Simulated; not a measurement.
# SrP4, BLYP: a self-consistent calculation at fixed positions

Program: an electronic-structure code (development build), plane waves with its own PAW datasets. The system is an isolated atom, molecule or cluster in a periodic box.

## Input

Lengths are in Å, energies in eV and positions fractional. Keys for the starting density, mixing and convergence are left out.

```yaml
crystal:
  lattice:
    - [15.658149, 0.0, 0.0]
    - [0.0, 15.658149, 0.0]
    - [0.0, 0.0, 15.658149]
  atoms:
    - { symbol: Sr, position: [0.5, 0.5, 0.5] }
    - { symbol: P, position: [0.630266041, 0.424790888, 0.376631301] }
    - { symbol: P, position: [0.369720932, 0.575231677, 0.623368699] }
    - { symbol: P, position: [0.630279068, 0.575231677, 0.623368699] }
    - { symbol: P, position: [0.369707904, 0.424790888, 0.376631301] }
kpoints:
  mp_grid: { grid: [1, 1, 1], shift: [0.0, 0.0, 0.0] }
magnetization:
  spin_polarized: false
scf:
  occupations: { method: gaussian, width: 0.1288 }
  lower_state_search: "off"
hamiltonian:
  pseudopotentials: { kind: paw }
  xc: blyp
basis:
  ecutwfc: 420
```

## Result

- Free energy: -6584.5635 eV per cell, -1316.9127 eV per atom (its zero depends on the PAW datasets)
- Energy extrapolated to zero smearing: -6584.4587 eV per cell
- Valence electrons: 30
- k-points at the start of the run: 1
- Spin: not polarised

Electrons near each atom are the smooth valence density's integral over a sphere (radii in Å: Sr 1.40, P 1.39). The spheres may overlap, only waves up to 11 Å⁻¹ are summed, and the values aren't ionic charges.

| Atom | Electrons |
|---|---|
| Sr 1 | 8.03 |
| P 2 | 3.79 |
| P 3 | 3.79 |
| P 4 | 3.79 |
| P 5 | 3.79 |

Long-wave Fourier components of the smooth valence density, as its integral over the cell times exp(-iG·r), in electrons:

| h k l | d, Å | Re | Im |
|---|---|---|---|
| 0 0 1 | 15.658 | -23.2 | 0.00 |
| 0 1 0 | 15.658 | -26.7 | 0.00 |
| 1 0 0 | 15.658 | -22.6 | 0.00 |
| 0 1 1 | 11.072 | 14.8 | 0.00 |
| 0 1 -1 | 11.072 | 26.9 | 0.00 |
| 1 0 1 | 11.072 | 18.1 | 0.00 |
| 1 0 -1 | 11.072 | 18.1 | 0.00 |
| 1 1 0 | 11.072 | 20.4 | 0.00 |
| 1 -1 0 | 11.072 | 20.4 | 0.00 |
| 1 1 1 | 9.040 | -12.5 | 0.00 |
| 1 1 -1 | 9.040 | -20.5 | 0.00 |
| 1 -1 1 | 9.040 | -20.5 | 0.00 |
| 1 -1 -1 | 9.040 | -12.5 | 0.00 |
| 0 0 2 | 7.829 | 8.72 | 0.00 |

This state isn't known to be the ground state.
